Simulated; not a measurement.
# S2Er2F2, r2SCAN0: a self-consistent calculation at fixed positions

Program: an electronic-structure code (development build), plane waves with its own PAW datasets. The cell is a known structure type with other elements put in, at an estimated volume. It was generated, and needn't be a real material.

## Input

Lengths are in Å, energies in eV and positions fractional. Keys for the starting density, mixing and convergence are left out.

```yaml
crystal:
  lattice:
    - [3.836584, 0.0, 0.0]
    - [0.0, 3.836584, 0.0]
    - [0.0, 0.0, 6.712107]
  atoms:
    - { symbol: S, position: [0.25, 0.25, 0.6485] }
    - { symbol: S, position: [0.75, 0.75, 0.3515] }
    - { symbol: Er, position: [0.25, 0.25, 0.231], spin: 3.0 }
    - { symbol: Er, position: [0.75, 0.75, 0.769], spin: 3.0 }
    - { symbol: F, position: [0.75, 0.25, 0.0] }
    - { symbol: F, position: [0.25, 0.75, 0.0] }
kpoints:
  mp_grid: { grid: [5, 5, 3], shift: [0, 0, 0] }
magnetization:
  spin_polarized: true
scf:
  occupations: { method: fermi_dirac }
hamiltonian:
  pseudopotentials: { kind: paw }
  xc: r2scan0
basis:
  ecutwfc: 500
```

## Result

- Free energy: -27635.2643 eV per cell, -4605.8774 eV per atom (its zero depends on the PAW datasets)
- Energy extrapolated to zero smearing: -27635.2643 eV per cell
- Valence electrons: 70
- k-points at the start of the run: 12
- Spin: collinear
- Total spin moment of the cell: about 6.0 μB

Electrons near each atom are the smooth valence density's integral over a sphere (radii in Å: S 1.32, Er 1.40, F 0.96). The spheres may overlap, only waves up to 11 Å⁻¹ are summed, and the values aren't ionic charges. The spin moments are the program's own, from other spheres that don't overlap.

| Atom | Electrons | Spin moment, μB |
|---|---|---|
| S 1 | 5.50 | -0.02 |
| S 2 | 5.50 | -0.02 |
| Er 3 | 19.60 | 3.00 |
| Er 4 | 19.60 | 3.00 |
| F 5 | 6.78 | 0.00 |
| F 6 | 6.78 | 0.00 |

Long-wave Fourier components of the smooth valence density, as its integral over the cell times exp(-iG·r), in electrons:

| h k l | d, Å | Re | Im |
|---|---|---|---|
| 0 0 1 | 6.712 | 11.8 | 0.00 |
| 0 0 2 | 3.356 | -20.1 | 0.00 |
| 0 1 1 | 3.331 | -25.1 | 0.00 |
| 0 1 -1 | 3.331 | 25.1 | 0.00 |
| 1 0 1 | 3.331 | -25.1 | 0.00 |
| 1 0 -1 | 3.331 | 25.1 | 0.00 |
| 1 1 0 | 2.713 | -20.7 | 0.00 |
| 1 -1 0 | 2.713 | 20.7 | 0.00 |
| 0 1 2 | 2.526 | -9.52 | 0.00 |
| 0 1 -2 | 2.526 | 9.52 | 0.00 |
| 1 0 2 | 2.526 | -9.54 | 0.00 |
| 1 0 -2 | 2.526 | 9.52 | 0.00 |
| 1 1 1 | 2.515 | 9.11 | 0.00 |
| 1 1 -1 | 2.515 | 9.14 | 0.00 |

This state isn't known to be the ground state. A hybrid can settle in a wrong state on a partly filled d or f shell, so these values are doubtful.
